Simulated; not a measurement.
# Bi2O6Al2, PBE: a self-consistent calculation at fixed positions

Program: an electronic-structure code (development build), plane waves with its own PAW datasets. The cell is strained, with displaced atoms. It was generated, and needn't be a real material.

## Input

Lengths are in Å, energies in eV and positions fractional. Keys for the starting density, mixing and convergence are left out.

```yaml
crystal:
  lattice:
    - [2.878251, 4.657465, 0.058688]
    - [-2.615634, 4.505843, -0.003149]
    - [-0.036182, -3.027805, 4.513072]
  atoms:
    - { symbol: Bi, position: [0.012562, 0.025503, 0.002476] }
    - { symbol: Bi, position: [0.506854, 0.523251, 0.521925] }
    - { symbol: O, position: [0.448025, 0.420542, 0.860322] }
    - { symbol: O, position: [0.957764, 0.50171, 0.905543] }
    - { symbol: O, position: [0.350888, 0.967254, 0.861177] }
    - { symbol: O, position: [0.524881, 0.878338, 0.400765] }
    - { symbol: O, position: [0.968538, 0.956062, 0.438519] }
    - { symbol: O, position: [0.947042, 0.457418, 0.356743] }
    - { symbol: Al, position: [0.254009, 0.225577, 0.660572] }
    - { symbol: Al, position: [0.752629, 0.740855, 0.128482] }
kpoints:
  mp_grid: { grid: [4, 4, 4], shift: [0.0, 0.0, 0.5] }
magnetization:
  spin_polarized: false
scf:
  occupations: { method: fermi_dirac, width: 0.0476 }
  lower_state_search: "off"
hamiltonian:
  pseudopotentials: { kind: paw }
  xc: pbe
basis:
  ecutwfc: 420
```

## Result

- Free energy: -29272.8707 eV per cell, -2927.2871 eV per atom (its zero depends on the PAW datasets)
- Energy extrapolated to zero smearing: -29272.8707 eV per cell
- Valence electrons: 72
- k-points at the start of the run: 32
- Spin: not polarised

Electrons near each atom are the smooth valence density's integral over a sphere (radii in Å: Bi 1.40, O 0.95, Al 1.40). The spheres may overlap, only waves up to 11 Å⁻¹ are summed, and the values aren't ionic charges.

| Atom | Electrons |
|---|---|
| Bi 1 | 12.72 |
| Bi 2 | 12.70 |
| O 3 | 5.89 |
| O 4 | 5.80 |
| O 5 | 5.79 |
| O 6 | 5.66 |
| O 7 | 5.74 |
| O 8 | 5.72 |
| Al 9 | 4.57 |
| Al 10 | 4.09 |

Long-wave Fourier components of the smooth valence density, as its integral over the cell times exp(-iG·r), in electrons:

| h k l | d, Å | Re | Im |
|---|---|---|---|
| 1 0 0 | 4.585 | 1.95 | -1.36 |
| 0 0 1 | 4.530 | -1.11 | 3.30 |
| 0 1 0 | 4.335 | -0.90 | 2.15 |
| 1 1 -1 | 4.322 | -0.15 | -3.60 |
| 1 0 -1 | 3.889 | 7.55 | 2.44 |
| 0 1 -1 | 3.829 | 6.54 | -1.95 |
| 1 1 0 | 3.815 | 9.62 | -9.63 |
| 1 0 1 | 2.812 | 16.1 | -11.2 |
| 1 -1 0 | 2.743 | 9.14 | -0.85 |
| 2 1 -1 | 2.732 | 3.33 | -0.40 |
| 0 1 1 | 2.715 | 9.24 | -8.37 |
| 1 1 -2 | 2.714 | 9.71 | 6.16 |
| 1 2 -1 | 2.605 | 4.71 | -7.60 |
| 1 -1 1 | 2.370 | 2.77 | -2.72 |

This state isn't known to be the ground state.
